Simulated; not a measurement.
# ReO2, a composed functional: a self-consistent calculation at fixed positions

Program: an electronic-structure code (development build), plane waves with its own PAW datasets. The cell is a known structure type with other elements put in, at an estimated volume. It was generated, and needn't be a real material.

## Input

Lengths are in Å, energies in eV and positions fractional. Keys for the starting density, mixing and convergence are left out.

```yaml
crystal:
  lattice:
    - [0.0, 2.46261, 2.46261]
    - [2.46261, 0.0, 2.46261]
    - [2.46261, 2.46261, 0.0]
  atoms:
    - { symbol: Re, position: [0.0, 0.0, 0.0] }
    - { symbol: O, position: [0.25, 0.25, 0.25] }
    - { symbol: O, position: [0.75, 0.75, 0.75] }
kpoints:
  mp_grid: { grid: [6, 6, 6], shift: [0.0, 0.0, 0.0] }
magnetization:
  spin_polarized: false
scf:
  occupations: { method: cold, width: 0.0121 }
  lower_state_search: "off"
hamiltonian:
  pseudopotentials: { kind: paw }
  xc: { exchange: { pbe: 0.79, b88: 0.21 }, correlation: lyp }
basis:
  ecutwfc: 420
```

## Result

- Free energy: -11997.7178 eV per cell, -3999.2393 eV per atom (its zero depends on the PAW datasets)
- Energy extrapolated to zero smearing: -11997.7178 eV per cell
- Valence electrons: 27
- k-points at the start of the run: 16
- Spin: not polarised

Electrons near each atom are the smooth valence density's integral over a sphere (radii in Å: Re 1.40, O 0.95). The spheres may overlap, only waves up to 11 Å⁻¹ are summed, and the values aren't ionic charges.

| Atom | Electrons |
|---|---|
| Re 1 | 13.79 |
| O 2 | 5.77 |
| O 3 | 5.77 |

Long-wave Fourier components of the smooth valence density, as the integral over the cell of the density times exp(-iG·r), in electrons:

| h k l | d, Å | Re | Im |
|---|---|---|---|
| 0 0 1 | 2.844 | 7.68 | 0.00 |
| 0 1 0 | 2.844 | 7.68 | 0.00 |
| 1 0 0 | 2.844 | 7.68 | 0.00 |
| 1 1 1 | 2.844 | 7.68 | 0.00 |
| 0 1 1 | 2.463 | -1.19 | 0.00 |
| 1 0 1 | 2.463 | -1.19 | 0.00 |
| 1 1 0 | 2.463 | -1.19 | 0.00 |
| 1 2 1 | 1.741 | 8.31 | 0.00 |
| 2 1 1 | 1.741 | 8.31 | 0.00 |
| 0 1 -1 | 1.741 | 8.31 | 0.00 |
| 1 0 -1 | 1.741 | 8.31 | 0.00 |
| 1 1 2 | 1.741 | 8.31 | 0.00 |
| 1 -1 0 | 1.741 | 8.31 | 0.00 |
| 0 1 2 | 1.485 | 2.24 | 0.00 |

This state isn't known to be the ground state.
